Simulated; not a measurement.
# O6Li2I2Ir, PBE: a self-consistent calculation at fixed positions

Program: an electronic-structure code (development build), plane waves with its own PAW datasets. The cell is a crystal's, with a point defect. It was generated, and needn't be a real material.

## Input

Lengths are in Å, energies in eV and positions fractional. Keys for the starting density, mixing and convergence are left out.

```yaml
crystal:
  lattice:
    - [5.689138, -0.064818, 0.039603]
    - [-2.900703, 5.002653, 0.173339]
    - [0.037377, 0.21048, 5.051417]
  atoms:
    - { symbol: O, position: [0.344579, 0.104573, 0.906074] }
    - { symbol: O, position: [0.239688, 0.336824, 0.381249] }
    - { symbol: O, position: [0.895814, 0.222509, 0.922734] }
    - { symbol: O, position: [0.642283, 0.865988, 0.399481] }
    - { symbol: O, position: [0.754561, 0.653105, 0.911985] }
    - { symbol: O, position: [0.106542, 0.754061, 0.392666] }
    - { symbol: Li, position: [0.007949, 0.020271, 0.650963] }
    - { symbol: Li, position: [0.009176, 0.018394, 0.150029] }
    - { symbol: I, position: [0.317687, 0.651327, 0.259363] }
    - { symbol: I, position: [0.665812, 0.338775, 0.751] }
    - { symbol: Ir, position: [0.559296, 0.379911, 0.211884] }
kpoints:
  mp_grid: { grid: [4, 4, 4], shift: [0.5, 0.5, 0.5] }
magnetization:
  spin_polarized: false
scf:
  occupations: { method: fermi_dirac }
  lower_state_search: "off"
hamiltonian:
  pseudopotentials: { kind: paw }
  xc: pbe
basis:
  ecutwfc: 420
```

## Result

- Free energy: -30759.6560 eV per cell, -2796.3324 eV per atom (its zero depends on the PAW datasets)
- Energy extrapolated to zero smearing: -30759.5741 eV per cell
- Valence electrons: 93
- k-points at the start of the run: 32
- Spin: not polarised

Electrons near each atom are the smooth valence density's integral over a sphere (radii in Å: O 0.95, Li 1.40, I 1.40, Ir 1.40). The spheres may overlap, only waves up to 11 Å⁻¹ are summed, and the values aren't ionic charges.

| Atom | Electrons |
|---|---|
| O 1 | 5.84 |
| O 2 | 6.04 |
| O 3 | 5.66 |
| O 4 | 5.74 |
| O 5 | 5.80 |
| O 6 | 5.82 |
| Li 7 | 3.02 |
| Li 8 | 3.36 |
| I 9 | 16.75 |
| I 10 | 16.15 |
| Ir 11 | 16.62 |

Long-wave Fourier components of the smooth valence density, as its integral over the cell times exp(-iG·r), in electrons:

| h k l | d, Å | Re | Im |
|---|---|---|---|
| 0 0 1 | 5.039 | 3.97 | -15.3 |
| 1 -1 0 | 4.984 | 1.85 | -12.1 |
| 0 1 0 | 4.957 | -17.1 | -9.82 |
| 1 0 0 | 4.884 | -17.7 | 3.97 |
| 0 1 1 | 3.685 | 14.5 | 0.12 |
| 1 0 1 | 3.604 | -22.2 | 16.9 |
| 1 -1 -1 | 3.592 | -12.2 | -3.87 |
| 1 -1 1 | 3.497 | 15.6 | -12.9 |
| 1 0 -1 | 3.417 | 18.2 | -1.19 |
| 0 1 -1 | 3.399 | -15.7 | -18.5 |
| 1 -2 0 | 2.887 | 16.3 | 10.3 |
| 2 -1 0 | 2.844 | 11.5 | 11.7 |
| 1 1 0 | 2.829 | 21.2 | 3.28 |
| 1 -2 -1 | 2.575 | -14.6 | -5.31 |

This state isn't known to be the ground state.
